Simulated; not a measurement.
# Ca3V2O8, BLYP: a self-consistent calculation at fixed positions

Program: an electronic-structure code (development build), plane waves with its own PAW datasets. The cell is strained, with displaced atoms. It was generated, and needn't be a real material.

## Input

Lengths are in Å, energies in eV and positions fractional. Keys for the starting density, mixing and convergence are left out.

```yaml
crystal:
  lattice:
    - [4.9842787, 2.68894018, -0.03382676]
    - [4.95532737, -2.63740049, 0.01402942]
    - [3.30643099, 0.07260363, -6.10974866]
  atoms:
    - { symbol: Ca, position: [0.99843142, 0.99648557, 0.00085419] }
    - { symbol: Ca, position: [0.7989485, 0.79892717, 0.59993991] }
    - { symbol: Ca, position: [0.19493799, 0.20159503, 0.40333852] }
    - { symbol: V, position: [0.58853845, 0.59432988, 0.21848289] }
    - { symbol: V, position: [0.40920422, 0.40926357, 0.77850995] }
    - { symbol: O, position: [0.73267231, 0.73373646, 0.29364076] }
    - { symbol: O, position: [0.26641874, 0.26355404, 0.71005649] }
    - { symbol: O, position: [0.67642545, 0.67388706, 0.95793794] }
    - { symbol: O, position: [0.32291554, 0.32623631, 0.04278604] }
    - { symbol: O, position: [0.78727932, 0.24992916, 0.69262262] }
    - { symbol: O, position: [0.75033672, 0.21592711, 0.30424741] }
    - { symbol: O, position: [0.21618735, 0.75208348, 0.30661316] }
    - { symbol: O, position: [0.24990573, 0.78528899, 0.69227424] }
kpoints:
  mp_grid: { grid: [4, 4, 3], shift: [0.5, 0.5, 0.0] }
magnetization:
  spin_polarized: false
scf:
  occupations: { method: fermi_dirac }
  lower_state_search: "off"
hamiltonian:
  pseudopotentials: { kind: paw }
  xc: blyp
basis:
  ecutwfc: 420
```

## Result

- Free energy: -15878.6150 eV per cell, -1221.4319 eV per atom (its zero depends on the PAW datasets)
- Energy extrapolated to zero smearing: -15878.6150 eV per cell
- Valence electrons: 104
- k-points at the start of the run: 24
- Spin: not polarised

Electrons near each atom are the smooth valence density's integral over a sphere (radii in Å: Ca 1.40, V 1.40, O 0.95). The spheres may overlap, only waves up to 11 Å⁻¹ are summed, and the values aren't ionic charges.

| Atom | Electrons |
|---|---|
| Ca 1 | 8.49 |
| Ca 2 | 8.54 |
| Ca 3 | 8.55 |
| V 4 | 15.37 |
| V 5 | 15.23 |
| O 6 | 5.75 |
| O 7 | 5.75 |
| O 8 | 5.86 |
| O 9 | 5.82 |
| O 10 | 5.76 |
| O 11 | 5.76 |
| O 12 | 5.78 |
| O 13 | 5.76 |

Long-wave Fourier components of the smooth valence density, as its integral over the cell times exp(-iG·r), in electrons:

| h k l | d, Å | Re | Im |
|---|---|---|---|
| 0 0 1 | 6.102 | -0.91 | 0.08 |
| 1 1 1 | 4.797 | -11.0 | 0.17 |
| 1 0 0 | 4.548 | -8.71 | 0.01 |
| 0 1 0 | 4.545 | -8.84 | 0.32 |
| 1 1 0 | 4.366 | 8.03 | -0.37 |
| 1 0 1 | 4.220 | 5.79 | 0.14 |
| 0 1 1 | 4.136 | 6.02 | 0.11 |
| 1 1 2 | 3.368 | -11.8 | -0.22 |
| 0 1 -1 | 3.296 | -14.3 | 0.23 |
| 1 0 -1 | 3.258 | -14.1 | 0.08 |
| 0 0 2 | 3.051 | -20.0 | -0.46 |
| 1 1 -1 | 2.947 | 19.6 | 0.54 |
| 1 0 2 | 2.915 | 19.6 | 0.32 |
| 0 1 2 | 2.861 | 18.9 | 0.11 |

This state isn't known to be the ground state.
